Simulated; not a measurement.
# Tl, HSE06: a self-consistent calculation at fixed positions

Program: an electronic-structure code (development build), plane waves with its own PAW datasets. The cell is a known structure type with other elements put in, at an estimated volume. It was generated, and needn't be a real material.

## Input

Lengths are in Å, energies in eV and positions fractional. Keys for the starting density, mixing and convergence are left out.

```yaml
crystal:
  lattice:
    - [0.0, 2.535503, 2.535503]
    - [2.535503, 0.0, 2.535503]
    - [2.535503, 2.535503, 0.0]
  atoms:
    - { symbol: Tl, position: [0.0, 0.0, 0.0] }
kpoints:
  mp_grid: { grid: [4, 4, 4], shift: [0, 0, 0] }
magnetization:
  spin_polarized: false
scf:
  occupations: { method: fermi_dirac, width: 0.011 }
hamiltonian:
  pseudopotentials: { kind: paw }
  xc: hse06
basis:
  ecutwfc: 420
```

## Result

The hybrid ran on the mesh above. Its free energy and density were then corrected to a 6×6×6 mesh, by adding the change that a PBE run showed between the two meshes.

- Free energy: -11447.5856 eV per cell, -11447.5856 eV per atom (its zero depends on the PAW datasets)
- Valence electrons: 13
- k-points at the start of the run: 8
- Spin: not polarised

Electrons near each atom are the smooth valence density's integral over a sphere (radii in Å: Tl 1.40). The spheres may overlap, only waves up to 11 Å⁻¹ are summed, and the values aren't ionic charges.

| Atom | Electrons |
|---|---|
| Tl 1 | 11.20 |

Long-wave Fourier components of the smooth valence density, as its integral over the cell times exp(-iG·r), in electrons:

| h k l | d, Å | Re | Im |
|---|---|---|---|
| 0 0 1 | 2.928 | 6.72 | 0.00 |
| 0 1 0 | 2.928 | 6.72 | 0.00 |
| 1 0 0 | 2.928 | 6.72 | 0.00 |
| 1 1 1 | 2.928 | 6.72 | 0.00 |
| 0 1 1 | 2.535 | 5.62 | 0.00 |
| 1 0 1 | 2.535 | 5.62 | 0.00 |
| 1 1 0 | 2.535 | 5.62 | 0.00 |
| 0 1 -1 | 1.793 | 3.07 | 0.00 |
| 1 0 -1 | 1.793 | 3.07 | 0.00 |
| 1 1 2 | 1.793 | 3.07 | 0.00 |
| 1 2 1 | 1.793 | 3.07 | 0.00 |
| 1 -1 0 | 1.793 | 3.07 | 0.00 |
| 2 1 1 | 1.793 | 3.07 | 0.00 |
| 0 1 2 | 1.529 | 2.03 | 0.00 |

This state isn't known to be the ground state.
